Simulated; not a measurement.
# Sb2Co2Se6, a composed functional: a self-consistent calculation at fixed positions

Program: an electronic-structure code (development build), plane waves with its own PAW datasets. The cell is a known structure type with other elements put in, at an estimated volume. It was generated, and needn't be a real material.

## Input

Lengths are in Å, energies in eV and positions fractional. Keys for the starting density, mixing and convergence are left out.

```yaml
crystal:
  lattice:
    - [6.478667, 0.0, 0.0]
    - [-3.239334, 5.610691, 0.0]
    - [-3.239334, 1.87023, 6.825093]
  atoms:
    - { symbol: Sb, position: [0.5569, 0.4431, 0.6707] }
    - { symbol: Co, position: [0.8313, 0.1687, 0.4939] }
    - { symbol: Co, position: [0.1658, 0.8342, 0.4974] }
    - { symbol: Se, position: [0.5697, 0.0582, 0.7438] }
    - { symbol: Se, position: [0.9418, 0.7677, 0.7438] }
    - { symbol: Se, position: [0.2323, 0.4303, 0.7438] }
    - { symbol: Sb, position: [0.4437, 0.5563, 0.3311] }
    - { symbol: Se, position: [0.4115, 0.917, 0.24] }
    - { symbol: Se, position: [0.083, 0.2545, 0.24] }
    - { symbol: Se, position: [0.7455, 0.5885, 0.24] }
kpoints:
  mp_grid: { grid: [4, 4, 3], shift: [0.0, 0.0, 0.0] }
magnetization:
  spin_polarized: false
scf:
  occupations: { method: fermi_dirac, width: 0.046 }
  lower_state_search: "off"
hamiltonian:
  pseudopotentials: { kind: paw }
  xc: { exchange: pbe, correlation: vwn5 }
basis:
  ecutwfc: 420
```

## Result

- Free energy: -56437.5668 eV per cell, -5643.7567 eV per atom (its zero depends on the PAW datasets)
- Energy extrapolated to zero smearing: -56437.5290 eV per cell
- Valence electrons: 160
- k-points at the start of the run: 26
- Spin: not polarised

Electrons near each atom are the smooth valence density's integral over a sphere (radii in Å: Sb 1.40, Co 1.39, Se 1.40). The spheres may overlap, only waves up to 11 Å⁻¹ are summed, and the values aren't ionic charges.

| Atom | Electrons |
|---|---|
| Sb 1 | 13.76 |
| Co 2 | 16.10 |
| Co 3 | 16.20 |
| Se 4 | 15.10 |
| Se 5 | 15.10 |
| Se 6 | 15.10 |
| Sb 7 | 14.08 |
| Se 8 | 15.24 |
| Se 9 | 15.24 |
| Se 10 | 15.24 |

Long-wave Fourier components of the smooth valence density, as its integral over the cell times exp(-iG·r), in electrons:

| h k l | d, Å | Re | Im |
|---|---|---|---|
| 0 0 1 | 6.825 | -43.3 | -0.80 |
| 0 1 0 | 5.411 | -5.97 | 3.16 |
| 1 0 0 | 5.411 | -5.97 | -3.16 |
| 1 -1 -1 | 5.411 | -5.97 | 3.16 |
| 0 1 1 | 4.920 | 0.17 | 1.62 |
| 1 0 -1 | 4.920 | 0.17 | -1.62 |
| 1 -1 0 | 4.920 | 0.17 | 1.62 |
| 0 1 -1 | 3.781 | -8.15 | -1.43 |
| 1 0 1 | 3.781 | -8.15 | 1.43 |
| 1 -1 -2 | 3.781 | -8.15 | -1.43 |
| 0 0 2 | 3.413 | -53.6 | -5.60 |
| 1 0 -2 | 3.308 | 16.2 | 2.26 |
| 1 -1 1 | 3.308 | 16.2 | -2.26 |
| 0 1 2 | 3.308 | 16.2 | -2.26 |

This state isn't known to be the ground state.
